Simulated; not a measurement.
# Mg2Se2O6, revPBE: a self-consistent calculation at fixed positions

Program: an electronic-structure code (development build), plane waves with its own PAW datasets. The cell is a known structure type with other elements put in, at an estimated volume, with no exact symmetry. It was generated, and needn't be a real material.

## Input

Lengths are in Å, energies in eV and positions fractional. Keys for the starting density, mixing and convergence are left out.

```yaml
crystal:
  lattice:
    - [5.25647833, 0.02272528, -0.01156589]
    - [-2.60855866, 4.522883, -0.0141028]
    - [-2.63416544, 1.47525881, 5.6611478]
  atoms:
    - { symbol: Mg, position: [0.988812, 0.006974, 0.987382] }
    - { symbol: Mg, position: [0.506263, 0.491923, 0.505812] }
    - { symbol: Se, position: [0.24065, 0.734928, 0.752875] }
    - { symbol: Se, position: [0.741764, 0.252484, 0.240273] }
    - { symbol: O, position: [0.512008, 0.759281, 0.734701] }
    - { symbol: O, position: [0.266382, 0.044199, 0.737765] }
    - { symbol: O, position: [0.969489, 0.470878, 0.755749] }
    - { symbol: O, position: [0.464293, 0.266292, 0.245327] }
    - { symbol: O, position: [0.743719, 0.969194, 0.264058] }
    - { symbol: O, position: [0.016603, 0.516501, 0.255519] }
kpoints:
  mp_grid: { grid: [4, 4, 3], shift: [0.0, 0.0, 0.5] }
magnetization:
  spin_polarized: false
scf:
  occupations: { method: fermi_dirac, width: 0.0905 }
  lower_state_search: "off"
hamiltonian:
  pseudopotentials: { kind: paw }
  xc: revpbe
basis:
  ecutwfc: 420
```

## Result

- Free energy: -18190.1738 eV per cell, -1819.0174 eV per atom (its zero depends on the PAW datasets)
- Energy extrapolated to zero smearing: -18190.1084 eV per cell
- Valence electrons: 88
- k-points at the start of the run: 26
- Spin: not polarised

Electrons near each atom are the smooth valence density's integral over a sphere (radii in Å: Mg 1.40, Se 1.40, O 0.95). The spheres may overlap, only waves up to 11 Å⁻¹ are summed, and the values aren't ionic charges.

| Atom | Electrons |
|---|---|
| Mg 1 | 8.63 |
| Mg 2 | 8.77 |
| Se 3 | 20.57 |
| Se 4 | 20.46 |
| O 5 | 6.25 |
| O 6 | 6.01 |
| O 7 | 6.27 |
| O 8 | 6.02 |
| O 9 | 6.20 |
| O 10 | 6.23 |

Long-wave Fourier components of the smooth valence density, as the integral over the cell of the density times exp(-iG·r), in electrons:

| h k l | d, Å | Re | Im |
|---|---|---|---|
| 0 0 1 | 5.662 | -0.05 | 1.00 |
| 1 0 0 | 4.399 | -0.84 | 0.55 |
| 0 1 0 | 4.390 | -1.92 | -1.68 |
| 1 -1 -1 | 4.377 | -0.14 | 1.50 |
| 1 0 -1 | 4.035 | -15.9 | -0.49 |
| 1 -1 0 | 3.998 | -16.0 | -0.03 |
| 0 1 1 | 3.985 | -16.3 | -1.00 |
| 0 1 -1 | 3.113 | 40.5 | -1.23 |
| 1 -1 -2 | 3.097 | 42.6 | -0.47 |
| 1 0 1 | 3.096 | 42.2 | 1.69 |
| 0 0 2 | 2.831 | -32.1 | -0.67 |
| 1 0 -2 | 2.736 | -0.02 | -2.30 |
| 1 -1 1 | 2.719 | -2.12 | 0.33 |
| 0 1 2 | 2.707 | -0.10 | 1.07 |

This state isn't known to be the ground state.
